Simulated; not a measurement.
# Si2Se2Hf2, a composed functional: a self-consistent calculation at fixed positions

Program: an electronic-structure code (development build), plane waves with its own PAW datasets. The cell is a known structure type with other elements put in, at an estimated volume. It was generated, and needn't be a real material.

## Input

Lengths are in Å, energies in eV and positions fractional. Keys for the starting density, mixing and convergence are left out.

```yaml
crystal:
  lattice:
    - [3.671178, 0.0, 0.0]
    - [0.0, 3.671178, 0.0]
    - [0.0, 0.0, 8.468832]
  atoms:
    - { symbol: Si, position: [0.0, 0.0, 0.0] }
    - { symbol: Si, position: [0.5, 0.5, 0.0] }
    - { symbol: Se, position: [0.5, 0.0, 0.6219] }
    - { symbol: Se, position: [0.0, 0.5, 0.3781] }
    - { symbol: Hf, position: [0.5, 0.0, 0.2574] }
    - { symbol: Hf, position: [0.0, 0.5, 0.7426] }
kpoints:
  mp_grid: { grid: [3, 3, 1], shift: [0, 0, 0] }
magnetization:
  spin_polarized: false
scf:
  occupations: { method: gaussian, width: 0.1605 }
hamiltonian:
  pseudopotentials: { kind: paw }
  xc: { preset: r2scan0, exx: 0.243 }
basis:
  ecutwfc: 500
```

## Result

The hybrid ran on the mesh above. Its free energy and density were then corrected to a 5×5×2 mesh, by adding the change that an r2SCAN run showed between the two meshes.

- Free energy: -43696.9728 eV per cell, -7282.8288 eV per atom (its zero depends on the PAW datasets)
- Valence electrons: 92
- k-points at the start of the run: 3
- Spin: not polarised

Electrons near each atom are the smooth valence density's integral over a sphere (radii in Å: Si 1.40, Se 1.40, Hf 1.40). The spheres may overlap, only waves up to 11 Å⁻¹ are summed, and the values aren't ionic charges.

| Atom | Electrons |
|---|---|
| Si 1 | 3.47 |
| Si 2 | 3.47 |
| Se 3 | 15.23 |
| Se 4 | 15.23 |
| Hf 5 | 23.84 |
| Hf 6 | 23.84 |

Long-wave Fourier components of the smooth valence density, as its integral over the cell times exp(-iG·r), in electrons:

| h k l | d, Å | Re | Im |
|---|---|---|---|
| 0 0 1 | 8.469 | -17.2 | 0.00 |
| 0 0 2 | 4.234 | -36.0 | 0.00 |
| 0 1 1 | 3.368 | 0.00 | -20.9 |
| 0 1 -1 | 3.368 | 0.00 | 20.9 |
| 1 0 1 | 3.368 | 0.00 | 20.9 |
| 1 0 -1 | 3.368 | 0.00 | -20.9 |
| 0 0 3 | 2.823 | 19.9 | 0.00 |
| 0 1 2 | 2.774 | 0.00 | -17.8 |
| 0 1 -2 | 2.774 | 0.00 | 17.8 |
| 1 0 2 | 2.774 | 0.00 | 17.8 |
| 1 0 -2 | 2.774 | 0.00 | -17.8 |
| 1 1 0 | 2.596 | -49.6 | 0.00 |
| 1 -1 0 | 2.596 | -49.6 | 0.00 |
| 1 1 1 | 2.482 | 16.1 | 0.00 |

This state isn't known to be the ground state.
